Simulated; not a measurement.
# AlP2Mn2, PBE0: a self-consistent calculation at fixed positions

Program: an electronic-structure code (development build), plane waves with its own PAW datasets. The cell is a known structure type with other elements put in, then strained and with its atoms displaced. It was generated, and needn't be a real material.

## Input

Lengths are in Å, energies in eV and positions fractional. Keys for the starting density, mixing and convergence are left out.

```yaml
crystal:
  lattice:
    - [0.055328, 3.514426, 0.006374]
    - [3.578476, 0.055328, 0.008466]
    - [1.803207, 1.774567, -5.794958]
  atoms:
    - { symbol: Al, position: [0.005458, 0.017899, 0.965858] }
    - { symbol: P, position: [0.337414, 0.372979, 0.229821] }
    - { symbol: P, position: [0.63913, 0.621475, 0.719545] }
    - { symbol: Mn, position: [0.754721, 0.218451, 0.515627], spin: 4.5 }
    - { symbol: Mn, position: [0.313989, 0.691778, 0.523908], spin: 4.5 }
kpoints:
  mp_grid: { grid: [5, 5, 3], shift: [0, 0, 0] }
magnetization:
  spin_polarized: true
scf:
  occupations: { method: fermi_dirac }
hamiltonian:
  pseudopotentials: { kind: paw }
  xc: pbe0
basis:
  ecutwfc: 420
```

## Result

- Free energy: -9843.6940 eV per cell, -1968.7388 eV per atom (its zero depends on the PAW datasets)
- Energy extrapolated to zero smearing: -9843.6860 eV per cell
- Valence electrons: 43
- k-points at the start of the run: 38
- Spin: collinear
- Total spin moment of the cell: about 5.5 μB

Electrons near each atom are the smooth valence density's integral over a sphere (radii in Å: Al 1.40, P 1.39, Mn 1.40). The spheres may overlap, only waves up to 11 Å⁻¹ are summed, and the values aren't ionic charges. The spin moments are the program's own, from other spheres that don't overlap.

| Atom | Electrons | Spin moment, μB |
|---|---|---|
| Al 1 | 1.72 | 0.10 |
| P 2 | 4.62 | -0.16 |
| P 3 | 5.92 | -0.07 |
| Mn 4 | 15.36 | 2.65 |
| Mn 5 | 15.49 | 2.42 |

Long-wave Fourier components of the smooth valence density, as its integral over the cell times exp(-iG·r), in electrons:

| h k l | d, Å | Re | Im |
|---|---|---|---|
| 0 0 1 | 5.802 | -25.1 | 3.68 |
| 0 1 0 | 3.423 | -4.35 | -0.64 |
| 0 1 1 | 3.414 | -1.03 | -0.29 |
| 1 0 0 | 3.366 | -5.97 | 0.68 |
| 1 0 1 | 3.359 | 1.73 | -2.31 |
| 0 0 2 | 2.901 | 17.0 | -6.08 |
| 0 1 -1 | 2.632 | 3.96 | 0.50 |
| 0 1 2 | 2.620 | 1.34 | 0.66 |
| 1 0 -1 | 2.605 | 5.26 | -0.42 |
| 1 0 2 | 2.596 | -2.49 | 2.78 |
| 1 1 1 | 2.546 | -16.1 | 1.69 |
| 1 -1 0 | 2.468 | -13.3 | 8.52 |
| 1 1 0 | 2.337 | 17.0 | 1.01 |
| 1 1 2 | 2.327 | 16.8 | -3.09 |

A later search on this cell and these settings reached a state 38 meV per atom lower, so the state above isn't the ground state.
